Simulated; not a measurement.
# F6CdPd, r2SCAN: a self-consistent calculation at fixed positions

Program: an electronic-structure code (development build), plane waves with its own PAW datasets. The cell is a slab in vacuum. It was generated, and needn't be a real material.

## Input

Lengths are in Å, energies in eV and positions fractional. Keys for the starting density, mixing and convergence are left out.

```yaml
crystal:
  lattice:
    - [5.2106, 0.0, 0.0]
    - [-2.363644, 4.276904, 0.0]
    - [0.0, 0.0, 20.82154594]
  atoms:
    - { symbol: F, position: [0.216064, 0.127414, 0.41324567] }
    - { symbol: F, position: [0.90971, 0.48749, 0.40827591] }
    - { symbol: F, position: [0.55152, 0.811478, 0.40823098] }
    - { symbol: F, position: [0.552967, 0.162213, 0.53607866] }
    - { symbol: F, position: [0.925073, 0.837382, 0.52497204] }
    - { symbol: F, position: [0.241505, 0.482104, 0.52274887] }
    - { symbol: Cd, position: [0.22451, 0.776334, 0.59176903] }
    - { symbol: Pd, position: [0.911275, 0.146993, 0.47571196] }
kpoints:
  mp_grid: { grid: [4, 4, 1], shift: [0.0, 0.0, 0.0] }
magnetization:
  spin_polarized: false
scf:
  occupations: { method: methfessel_paxton, width: 0.0152 }
  lower_state_search: "off"
hamiltonian:
  pseudopotentials: { kind: paw }
  xc: r2scan
efield:
  axis: 3
  dipole_correction: true
basis:
  ecutwfc: 500
```

## Result

- Free energy: -20102.0062 eV per cell, -2512.7508 eV per atom (its zero depends on the PAW datasets)
- Energy extrapolated to zero smearing: -20102.0063 eV per cell
- Valence electrons: 80
- k-points at the start of the run: 10
- Spin: not polarised

Electrons near each atom are the smooth valence density's integral over a sphere (radii in Å: F 0.96, Cd 1.40, Pd 1.40). The spheres may overlap, only waves up to 11 Å⁻¹ are summed, and the values aren't ionic charges.

| Atom | Electrons |
|---|---|
| F 1 | 6.47 |
| F 2 | 6.47 |
| F 3 | 6.44 |
| F 4 | 6.64 |
| F 5 | 6.74 |
| F 6 | 6.71 |
| Cd 7 | 18.58 |
| Pd 8 | 17.13 |

Long-wave Fourier components of the smooth valence density, as its integral over the cell times exp(-iG·r), in electrons:

| h k l | d, Å | Re | Im |
|---|---|---|---|
| 0 0 1 | 20.822 | -72.4 | 0.28 |
| 0 0 2 | 10.411 | 52.2 | -0.54 |
| 0 0 3 | 6.941 | -26.5 | 0.94 |
| 0 0 4 | 5.205 | 3.26 | -1.75 |
| 1 0 0 | 4.561 | 15.3 | -10.7 |
| 1 0 1 | 4.455 | -4.99 | 6.95 |
| 1 0 -1 | 4.455 | -24.2 | 9.29 |
| 1 -1 0 | 4.338 | -13.7 | 7.70 |
| 0 1 0 | 4.277 | 11.8 | 4.74 |
| 1 -1 1 | 4.246 | 16.4 | -16.5 |
| 1 -1 -1 | 4.246 | 5.45 | -0.15 |
| 0 1 1 | 4.189 | -20.2 | -1.79 |
| 0 1 -1 | 4.189 | -1.94 | -2.61 |
| 1 0 2 | 4.177 | -3.22 | 1.08 |

This state isn't known to be the ground state.
